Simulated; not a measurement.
# Zn, a composed functional: a self-consistent calculation at fixed positions

Program: an electronic-structure code (development build), plane waves with its own PAW datasets. The cell is a known structure type with other elements put in, then strained and with its atoms displaced. It was generated, and needn't be a real material.

## Input

Lengths are in Å, energies in eV and positions fractional. Keys for the starting density, mixing and convergence are left out.

```yaml
crystal:
  lattice:
    - [-1.61396, 1.609655, 1.586729]
    - [1.601796, -1.639167, 1.604077]
    - [1.588698, 1.613904, -1.61624]
  atoms:
    - { symbol: Zn, position: [0.965266, 0.940511, 0.962684] }
kpoints:
  mp_grid: { grid: [5, 5, 5], shift: [0, 0, 0] }
magnetization:
  spin_polarized: false
scf:
  occupations: { method: fermi_dirac }
hamiltonian:
  pseudopotentials: { kind: paw }
  xc:
    exchange: pbe
    correlation: pbe
    exx: { coeff: 0.434, omega: 0.302 }
basis:
  ecutwfc: 420
```

## Result

The hybrid ran on the mesh above. Its free energy and density were then corrected to a 8×8×8 mesh, by adding the change that a PBE run showed between the two meshes.

- Free energy: -3318.8627 eV per cell, -3318.8627 eV per atom (its zero depends on the PAW datasets)
- Valence electrons: 12
- k-points at the start of the run: 63
- Spin: not polarised

Electrons near each atom are the smooth valence density's integral over a sphere (radii in Å: Zn 1.40). The spheres may overlap, only waves up to 11 Å⁻¹ are summed, and the values aren't ionic charges.

| Atom | Electrons |
|---|---|
| Zn 1 | 11.17 |

Long-wave Fourier components of the smooth valence density, as its integral over the cell times exp(-iG·r), in electrons:

| h k l | d, Å | Re | Im |
|---|---|---|---|
| 0 1 -1 | 2.289 | 7.05 | 0.99 |
| 1 -1 0 | 2.285 | 7.03 | -1.10 |
| 1 0 -1 | 2.265 | 7.07 | -0.12 |
| 0 0 1 | 2.249 | 6.83 | 1.63 |
| 0 1 0 | 2.247 | 6.54 | 2.56 |
| 1 0 0 | 2.247 | 6.84 | 1.52 |
| 1 -1 1 | 1.611 | 5.31 | 0.42 |
| 1 1 -1 | 1.595 | 4.94 | 1.85 |
| 1 -1 -1 | 1.595 | 4.88 | -2.00 |
| 1 -2 1 | 1.325 | 4.07 | -1.24 |
| 0 1 -2 | 1.314 | 4.19 | -0.40 |
| 0 2 -1 | 1.313 | 3.66 | 2.06 |
| 1 1 -2 | 1.313 | 4.17 | 0.52 |
| 1 -2 0 | 1.312 | 3.62 | -2.12 |

This state isn't known to be the ground state.
